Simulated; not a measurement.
# Gd2O7N2F2, a composed functional: a self-consistent calculation at fixed positions

Program: an electronic-structure code (development build), plane waves with its own PAW datasets. The cell is a known structure type with other elements put in, at an estimated volume. It was generated, and needn't be a real material.

## Input

Lengths are in Å, energies in eV and positions fractional. Keys for the starting density, mixing and convergence are left out.

```yaml
crystal:
  lattice:
    - [-5.16301842, 0.0, 0.0]
    - [0.0, 0.0, 4.90099167]
    - [0.0, 7.51766428, 2.45049583]
  atoms:
    - { symbol: Gd, position: [0.0, 0.11948, 0.75804] }
    - { symbol: Gd, position: [0.0, 0.87752, 0.24196] }
    - { symbol: O, position: [0.5, 0.2883, 0.7654] }
    - { symbol: O, position: [0.5, 0.0537, 0.2346] }
    - { symbol: O, position: [0.2881, 0.6774, 0.6252] }
    - { symbol: O, position: [0.7119, 0.3026, 0.3748] }
    - { symbol: O, position: [0.7119, 0.6774, 0.6252] }
    - { symbol: O, position: [0.2881, 0.3026, 0.3748] }
    - { symbol: "N", position: [0.5, 0.5503, 0.6754] }
    - { symbol: "N", position: [0.5, 0.2257, 0.3246] }
    - { symbol: F, position: [0.746, 0.768, 0.0] }
    - { symbol: F, position: [0.254, 0.768, 0.0] }
    - { symbol: O, position: [0.0, 0.282, 0.0] }
kpoints:
  mp_grid: { grid: [4, 4, 3], shift: [0.0, 0.0, 0.0] }
magnetization:
  spin_polarized: false
scf:
  occupations: { method: fermi_dirac }
  lower_state_search: "off"
hamiltonian:
  pseudopotentials: { kind: paw }
  xc: { exchange: { pbe: 0.13, rpbe: 0.87 }, correlation: pbe }
basis:
  ecutwfc: 420
```

## Result

- Free energy: -25039.9009 eV per cell, -1926.1462 eV per atom (its zero depends on the PAW datasets)
- Energy extrapolated to zero smearing: -25039.0753 eV per cell
- Valence electrons: 102
- k-points at the start of the run: 21
- Spin: not polarised

Electrons near each atom are the smooth valence density's integral over a sphere (radii in Å: Gd 1.40, O 0.95, N 1.02, F 0.96). The spheres may overlap, only waves up to 11 Å⁻¹ are summed, and the values aren't ionic charges.

| Atom | Electrons |
|---|---|
| Gd 1 | 15.64 |
| Gd 2 | 15.64 |
| O 3 | 5.95 |
| O 4 | 5.95 |
| O 5 | 5.97 |
| O 6 | 5.97 |
| O 7 | 5.97 |
| O 8 | 5.97 |
| N 9 | 6.66 |
| N 10 | 6.66 |
| F 11 | 6.63 |
| F 12 | 6.63 |
| O 13 | 5.45 |

Long-wave Fourier components of the smooth valence density, as its integral over the cell times exp(-iG·r), in electrons:

| h k l | d, Å | Re | Im |
|---|---|---|---|
| 0 0 1 | 7.518 | 2.29 | 0.00 |
| 1 0 0 | 5.163 | 9.75 | 0.00 |
| 0 1 0 | 4.660 | 12.8 | -2.40 |
| 0 1 1 | 4.660 | 12.8 | -2.40 |
| 1 0 1 | 4.256 | 12.2 | 0.00 |
| 1 0 -1 | 4.256 | 12.2 | 0.00 |
| 0 0 2 | 3.759 | -20.8 | 0.00 |
| 0 1 2 | 3.504 | 5.05 | 17.3 |
| 0 1 -1 | 3.504 | 5.05 | 17.3 |
| 1 1 0 | 3.459 | 16.8 | 3.54 |
| 1 1 1 | 3.459 | 16.8 | 3.54 |
| 1 -1 0 | 3.459 | 16.8 | -3.54 |
| 1 -1 -1 | 3.459 | 16.8 | -3.54 |
| 1 0 2 | 3.039 | -4.92 | 0.00 |

This state isn't known to be the ground state.
